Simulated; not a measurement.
# CNH5, ωPBEh: a self-consistent calculation at fixed positions

Program: an electronic-structure code (development build), plane waves with its own PAW datasets. The system is an isolated atom, molecule or cluster in a periodic box.

## Input

Lengths are in Å, energies in eV and positions fractional. Keys for the starting density, mixing and convergence are left out.

```yaml
crystal:
  lattice:
    - [10.122703, 0.0, 0.0]
    - [0.0, 9.782857, 0.0]
    - [0.0, 0.0, 9.356953]
  atoms:
    - { symbol: C, position: [0.461567953, 0.533878836, 0.519253187] }
    - { symbol: "N", position: [0.533530447, 0.402872704, 0.510325932] }
    - { symbol: H, position: [0.527910938, 0.618828126, 0.577439557] }
    - { symbol: H, position: [0.481267622, 0.57996624, 0.3985218] }
    - { symbol: H, position: [0.368374897, 0.525032409, 0.537285855] }
    - { symbol: H, position: [0.631625103, 0.409314453, 0.464211073] }
    - { symbol: H, position: [0.542374125, 0.381171874, 0.6014782] }
kpoints:
  mp_grid: { grid: [1, 1, 1], shift: [0, 0, 0] }
magnetization:
  spin_polarized: true
scf:
  occupations: { method: fermi_dirac }
hamiltonian:
  pseudopotentials: { kind: paw }
  xc: wpbeh
total_charge: 1
basis:
  ecutwfc: 420
```

## Result

- Free energy: -706.9811 eV per cell, -100.9973 eV per atom (its zero depends on the PAW datasets)
- Valence electrons: 13
- k-points at the start of the run: 1
- Spin: collinear
- Total spin moment of the cell: about 1.0 μB

Electrons near each atom are the smooth valence density's integral over a sphere (radii in Å: C 1.06, N 1.02, H 0.66). The spheres may overlap, only waves up to 11 Å⁻¹ are summed, and the values aren't ionic charges. The spin moments are the program's own, from other spheres that don't overlap.

| Atom | Electrons | Spin moment, μB |
|---|---|---|
| C 1 | 4.55 | 0.01 |
| N 2 | 5.30 | 0.16 |
| H 3 | 0.69 | 0.07 |
| H 4 | 0.71 | 0.01 |
| H 5 | 1.04 | 0.01 |
| H 6 | 0.81 | 0.00 |
| H 7 | 1.25 | 0.01 |

Long-wave Fourier components of the smooth valence density, as its integral over the cell times exp(-iG·r), in electrons:

| h k l | d, Å | Re | Im |
|---|---|---|---|
| 1 0 0 | 10.123 | -11.8 | 0.21 |
| 0 1 0 | 9.783 | -10.9 | -1.70 |
| 0 0 1 | 9.357 | -12.0 | 1.10 |
| 1 1 0 | 7.035 | 11.1 | 1.62 |
| 1 -1 0 | 7.035 | 8.69 | -1.46 |
| 1 0 1 | 6.871 | 10.9 | -1.21 |
| 1 0 -1 | 6.871 | 10.8 | 0.81 |
| 0 1 1 | 6.762 | 10.3 | 0.80 |
| 0 1 -1 | 6.762 | 9.83 | 2.56 |
| 1 1 1 | 5.623 | -10.6 | -0.76 |
| 1 1 -1 | 5.623 | -9.87 | -2.43 |
| 1 -1 1 | 5.623 | -7.82 | 2.22 |
| 1 -1 -1 | 5.623 | -8.17 | 0.69 |
| 2 0 0 | 5.061 | 8.80 | -0.50 |

This state isn't known to be the ground state.
